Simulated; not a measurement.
# O15Mo4Cu4, r2SCAN: a self-consistent calculation at fixed positions

Program: an electronic-structure code (development build), plane waves with its own PAW datasets. The cell is a crystal's, with a point defect. It was generated, and needn't be a real material.

## Input

Lengths are in Å, energies in eV and positions fractional. Keys for the starting density, mixing and convergence are left out.

```yaml
crystal:
  lattice:
    - [5.696614, -0.048621, -5.61132]
    - [-0.243049, 4.790855, -0.036665]
    - [3.90853, 0.003843, 5.673423]
  atoms:
    - { symbol: O, position: [0.204469, 0.542316, 0.585468] }
    - { symbol: O, position: [0.71253, 0.562936, 0.106345] }
    - { symbol: O, position: [0.303584, 0.436531, 0.917285] }
    - { symbol: O, position: [0.808618, 0.431398, 0.430183] }
    - { symbol: Mo, position: [0.345817, 0.260644, 0.689209] }
    - { symbol: Mo, position: [0.857541, 0.270345, 0.17857] }
    - { symbol: Mo, position: [0.161257, 0.751612, 0.83399] }
    - { symbol: Mo, position: [0.644095, 0.748327, 0.327596] }
    - { symbol: O, position: [0.410291, 0.958297, 0.810676] }
    - { symbol: O, position: [0.909724, 0.941965, 0.301629] }
    - { symbol: O, position: [0.092168, 0.055812, 0.687578] }
    - { symbol: O, position: [0.582602, 0.064754, 0.171953] }
    - { symbol: Cu, position: [0.330914, 0.243543, 0.147603] }
    - { symbol: Cu, position: [0.839172, 0.24685, 0.666199] }
    - { symbol: Cu, position: [0.183972, 0.764504, 0.329397] }
    - { symbol: Cu, position: [0.672764, 0.748707, 0.823832] }
    - { symbol: O, position: [0.04968, 0.427116, 0.202569] }
    - { symbol: O, position: [0.551261, 0.420939, 0.703834] }
    - { symbol: O, position: [0.443856, 0.574361, 0.296559] }
    - { symbol: O, position: [0.943079, 0.576466, 0.794694] }
    - { symbol: O, position: [0.302565, 0.099581, 0.417011] }
    - { symbol: O, position: [0.793787, 0.108911, 0.936642] }
    - { symbol: O, position: [0.195172, 0.884689, 0.073624] }
kpoints:
  mp_grid: { grid: [3, 4, 3], shift: [0.5, 0.0, 0.0] }
magnetization:
  spin_polarized: false
scf:
  occupations: { method: fermi_dirac }
  lower_state_search: "off"
hamiltonian:
  pseudopotentials: { kind: paw }
  xc: r2scan
basis:
  ecutwfc: 500
```

## Result

- Free energy: -54917.6850 eV per cell, -2387.7254 eV per atom (its zero depends on the PAW datasets)
- Energy extrapolated to zero smearing: -54917.5442 eV per cell
- Valence electrons: 222
- k-points at the start of the run: 19
- Spin: not polarised

Electrons near each atom are the smooth valence density's integral over a sphere (radii in Å: O 0.95, Mo 1.40, Cu 1.40). The spheres may overlap, only waves up to 11 Å⁻¹ are summed, and the values aren't ionic charges.

| Atom | Electrons |
|---|---|
| O 1 | 5.82 |
| O 2 | 5.84 |
| O 3 | 5.92 |
| O 4 | 5.77 |
| Mo 5 | 14.34 |
| Mo 6 | 14.49 |
| Mo 7 | 13.92 |
| Mo 8 | 13.27 |
| O 9 | 5.82 |
| O 10 | 5.71 |
| O 11 | 5.73 |
| O 12 | 5.64 |
| Cu 13 | 19.00 |
| Cu 14 | 18.84 |
| Cu 15 | 19.00 |
| Cu 16 | 18.53 |
| O 17 | 5.88 |
| O 18 | 5.77 |
| O 19 | 5.75 |
| O 20 | 5.70 |
| O 21 | 5.73 |
| O 22 | 5.79 |
| O 23 | 5.90 |

Long-wave Fourier components of the smooth valence density, as its integral over the cell times exp(-iG·r), in electrons:

| h k l | d, Å | Re | Im |
|---|---|---|---|
| 1 0 0 | 7.867 | 1.30 | -7.86 |
| 0 0 1 | 6.779 | 7.86 | -1.64 |
| 1 0 -1 | 5.648 | 4.56 | 0.79 |
| 0 1 0 | 4.790 | -5.97 | -4.58 |
| 1 0 1 | 4.741 | -20.7 | 1.88 |
| 1 -1 0 | 4.173 | -2.34 | -5.19 |
| 1 1 0 | 4.014 | 3.49 | -7.33 |
| 0 1 -1 | 3.991 | 0.68 | 3.60 |
| 2 0 0 | 3.934 | -50.6 | 8.31 |
| 0 1 1 | 3.837 | 7.54 | -2.04 |
| 2 0 -1 | 3.695 | -3.21 | -2.80 |
| 1 1 -1 | 3.659 | -18.0 | 7.70 |
| 1 -1 -1 | 3.647 | 14.9 | -2.96 |
| 1 -1 1 | 3.467 | 2.35 | 2.99 |

This state isn't known to be the ground state.
